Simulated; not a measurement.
# YB2Os3, a composed functional: a self-consistent calculation at fixed positions

Program: an electronic-structure code (development build), plane waves with its own PAW datasets. The cell is a known structure type with other elements put in, at an estimated volume. It was generated, and needn't be a real material.

## Input

Lengths are in Å, energies in eV and positions fractional. Keys for the starting density, mixing and convergence are left out.

```yaml
crystal:
  lattice:
    - [5.439067, 0.0, 0.0]
    - [-2.719533, 4.710375, 0.0]
    - [0.0, 0.0, 3.004834]
  atoms:
    - { symbol: "Y", position: [0.0, 0.0, 0.0] }
    - { symbol: B, position: [0.3333, 0.6667, 0.0] }
    - { symbol: B, position: [0.6666, 0.3333, 0.0] }
    - { symbol: Os, position: [0.5, 0.0, 0.5] }
    - { symbol: Os, position: [0.5, 0.5, 0.5] }
    - { symbol: Os, position: [0.0, 0.5, 0.5] }
kpoints:
  mp_grid: { grid: [4, 4, 6], shift: [0.0, 0.0, 0.5] }
magnetization:
  spin_polarized: false
scf:
  occupations: { method: fermi_dirac }
  lower_state_search: "off"
hamiltonian:
  pseudopotentials: { kind: paw }
  xc:
    exchange: { pbe: { weight: 1.0, kappa: 0.451, mu: 0.2444 } }
    correlation: lyp
basis:
  ecutwfc: 420
```

## Result

- Free energy: -38318.0907 eV per cell, -6386.3484 eV per atom (its zero depends on the PAW datasets)
- Energy extrapolated to zero smearing: -38318.0277 eV per cell
- Valence electrons: 65
- k-points at the start of the run: 21
- Spin: not polarised

Electrons near each atom are the smooth valence density's integral over a sphere (radii in Å: Y 1.40, B 1.15, Os 1.40). The spheres may overlap, only waves up to 11 Å⁻¹ are summed, and the values aren't ionic charges.

| Atom | Electrons |
|---|---|
| Y 1 | 9.09 |
| B 2 | 3.48 |
| B 3 | 3.48 |
| Os 4 | 15.34 |
| Os 5 | 15.34 |
| Os 6 | 15.34 |

Long-wave Fourier components of the smooth valence density, as its integral over the cell times exp(-iG·r), in electrons:

| h k l | d, Å | Re | Im |
|---|---|---|---|
| 0 1 0 | 4.710 | -6.90 | 0.00 |
| 1 0 0 | 4.710 | -6.90 | 0.00 |
| 1 -1 0 | 4.710 | -6.90 | 0.00 |
| 0 0 1 | 3.005 | -19.2 | 0.00 |
| 1 -2 0 | 2.720 | -1.29 | 0.00 |
| 1 1 0 | 2.720 | -1.29 | 0.00 |
| 2 -1 0 | 2.720 | -1.29 | 0.00 |
| 0 1 1 | 2.533 | 10.6 | 0.00 |
| 0 1 -1 | 2.533 | 10.6 | 0.00 |
| 1 0 1 | 2.533 | 10.6 | 0.00 |
| 1 0 -1 | 2.533 | 10.6 | 0.00 |
| 1 -1 1 | 2.533 | 10.6 | 0.00 |
| 1 -1 -1 | 2.533 | 10.6 | 0.00 |
| 0 2 0 | 2.355 | 23.0 | 0.00 |

This state isn't known to be the ground state.
